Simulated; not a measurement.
# Mn2I4, PBE: a self-consistent calculation at fixed positions

Program: an electronic-structure code (development build), plane waves with its own PAW datasets. The cell is strained, with displaced atoms. It was generated, and needn't be a real material.

## Input

Lengths are in Å, energies in eV and positions fractional. Keys for the starting density, mixing and convergence are left out.

```yaml
crystal:
  lattice:
    - [6.341902, 3.665516, -0.042106]
    - [-2.074611, 3.597349, 0.009966]
    - [4.165573, 0.028307, 6.568508]
  atoms:
    - { symbol: Mn, position: [0.997399, 0.99946, 0.000309] }
    - { symbol: Mn, position: [0.499893, 0.504672, 0.000918] }
    - { symbol: I, position: [0.04608, 0.633595, 0.252149] }
    - { symbol: I, position: [0.535956, 0.12393, 0.25326] }
    - { symbol: I, position: [0.458767, 0.8717, 0.749483] }
    - { symbol: I, position: [0.962551, 0.388273, 0.752146] }
kpoints:
  mp_grid: { grid: [3, 5, 3], shift: [0.0, 0.5, 0.0] }
magnetization:
  spin_polarized: false
scf:
  occupations: { method: fermi_dirac }
  lower_state_search: "off"
hamiltonian:
  pseudopotentials: { kind: paw }
  xc: pbe
basis:
  ecutwfc: 420
```

## Result

- Free energy: -37846.8537 eV per cell, -6307.8089 eV per atom (its zero depends on the PAW datasets)
- Energy extrapolated to zero smearing: -37846.6091 eV per cell
- Valence electrons: 98
- k-points at the start of the run: 23
- Spin: not polarised

Electrons near each atom are the smooth valence density's integral over a sphere (radii in Å: Mn 1.40, I 1.40). The spheres may overlap, only waves up to 11 Å⁻¹ are summed, and the values aren't ionic charges.

| Atom | Electrons |
|---|---|
| Mn 1 | 13.94 |
| Mn 2 | 13.94 |
| I 3 | 15.02 |
| I 4 | 15.02 |
| I 5 | 15.02 |
| I 6 | 15.03 |

Long-wave Fourier components of the smooth valence density, as its integral over the cell times exp(-iG·r), in electrons:

| h k l | d, Å | Re | Im |
|---|---|---|---|
| 0 0 1 | 6.594 | 27.0 | -0.11 |
| 1 0 0 | 6.436 | -0.16 | -1.05 |
| 1 0 1 | 6.372 | -0.23 | 0.63 |
| 0 1 0 | 3.966 | -0.33 | 1.86 |
| 0 1 -1 | 3.955 | 0.20 | 1.68 |
| 1 0 -1 | 3.789 | 0.74 | -0.09 |
| 1 0 2 | 3.750 | 0.01 | 1.51 |
| 2 0 1 | 3.662 | 0.12 | 0.83 |
| 1 1 0 | 3.614 | -0.85 | 0.68 |
| 1 -1 1 | 3.611 | -0.35 | 0.16 |
| 0 0 2 | 3.297 | -21.7 | 0.80 |
| 2 0 0 | 3.218 | 58.8 | 0.00 |
| 2 0 2 | 3.186 | -15.4 | 1.41 |
| 1 -1 0 | 3.181 | -15.2 | -0.36 |

This state isn't known to be the ground state.
